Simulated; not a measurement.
# C4O8N, r2SCAN: a self-consistent calculation at fixed positions

Program: an electronic-structure code (development build), plane waves with its own PAW datasets. The cell is a crystal's, with a point defect. It was generated, and needn't be a real material.

## Input

Lengths are in Å, energies in eV and positions fractional. Keys for the starting density, mixing and convergence are left out.

```yaml
crystal:
  lattice:
    - [5.8874, -0.057117, 0.042716]
    - [-0.057117, 5.91905, -0.068837]
    - [0.042716, -0.068837, 5.842777]
  atoms:
    - { symbol: C, position: [0.995416, 0.004549, 0.989128] }
    - { symbol: C, position: [0.494607, 0.004641, 0.496815] }
    - { symbol: C, position: [0.49946, 0.503698, 0.9953] }
    - { symbol: C, position: [0.000925, 0.500321, 0.501622] }
    - { symbol: O, position: [0.110145, 0.106004, 0.112526] }
    - { symbol: O, position: [0.38951, 0.895139, 0.607534] }
    - { symbol: O, position: [0.610905, 0.386315, 0.889615] }
    - { symbol: O, position: [0.89449, 0.606145, 0.393105] }
    - { symbol: O, position: [0.898692, 0.886348, 0.88765] }
    - { symbol: O, position: [0.608922, 0.109416, 0.388844] }
    - { symbol: O, position: [0.390948, 0.603285, 0.110814] }
    - { symbol: O, position: [0.111754, 0.39544, 0.611638] }
    - { symbol: "N", position: [0.539392, 0.545947, 0.511975] }
kpoints:
  mp_grid: { grid: [3, 3, 3], shift: [0.5, 0.0, 0.0] }
magnetization:
  spin_polarized: false
scf:
  occupations: { method: cold, width: 0.038 }
  lower_state_search: "off"
hamiltonian:
  pseudopotentials: { kind: paw }
  xc: r2scan
basis:
  ecutwfc: 500
```

## Result

- Free energy: -5924.8074 eV per cell, -455.7544 eV per atom (its zero depends on the PAW datasets)
- Energy extrapolated to zero smearing: -5924.8074 eV per cell
- Valence electrons: 69
- k-points at the start of the run: 14
- Spin: not polarised

Electrons near each atom are the smooth valence density's integral over a sphere (radii in Å: C 1.06, O 0.95, N 1.02). The spheres may overlap, only waves up to 11 Å⁻¹ are summed, and the values aren't ionic charges.

| Atom | Electrons |
|---|---|
| C 1 | 6.63 |
| C 2 | 6.65 |
| C 3 | 6.56 |
| C 4 | 6.47 |
| O 5 | 6.07 |
| O 6 | 6.16 |
| O 7 | 6.10 |
| O 8 | 6.12 |
| O 9 | 6.23 |
| O 10 | 6.14 |
| O 11 | 6.17 |
| O 12 | 6.09 |
| N 13 | 4.13 |

Long-wave Fourier components of the smooth valence density, as its integral over the cell times exp(-iG·r), in electrons:

| h k l | d, Å | Re | Im |
|---|---|---|---|
| 0 1 0 | 5.917 | -4.39 | 0.96 |
| 1 0 0 | 5.886 | -4.19 | 0.64 |
| 0 0 1 | 5.841 | -4.58 | 0.60 |
| 1 -1 0 | 4.213 | 3.82 | -0.57 |
| 0 1 -1 | 4.206 | 4.00 | -0.80 |
| 1 0 1 | 4.176 | 3.70 | -0.68 |
| 1 1 0 | 4.134 | 3.50 | -1.52 |
| 1 0 -1 | 4.117 | 4.12 | -0.94 |
| 0 1 1 | 4.109 | 3.36 | -1.55 |
| 1 -1 1 | 3.461 | 23.7 | 0.33 |
| 1 1 -1 | 3.384 | 23.7 | 1.49 |
| 1 -1 -1 | 3.375 | 22.6 | -0.50 |
| 1 1 1 | 3.364 | 23.6 | 2.01 |
| 0 2 0 | 2.958 | 18.1 | -1.83 |

This state isn't known to be the ground state.
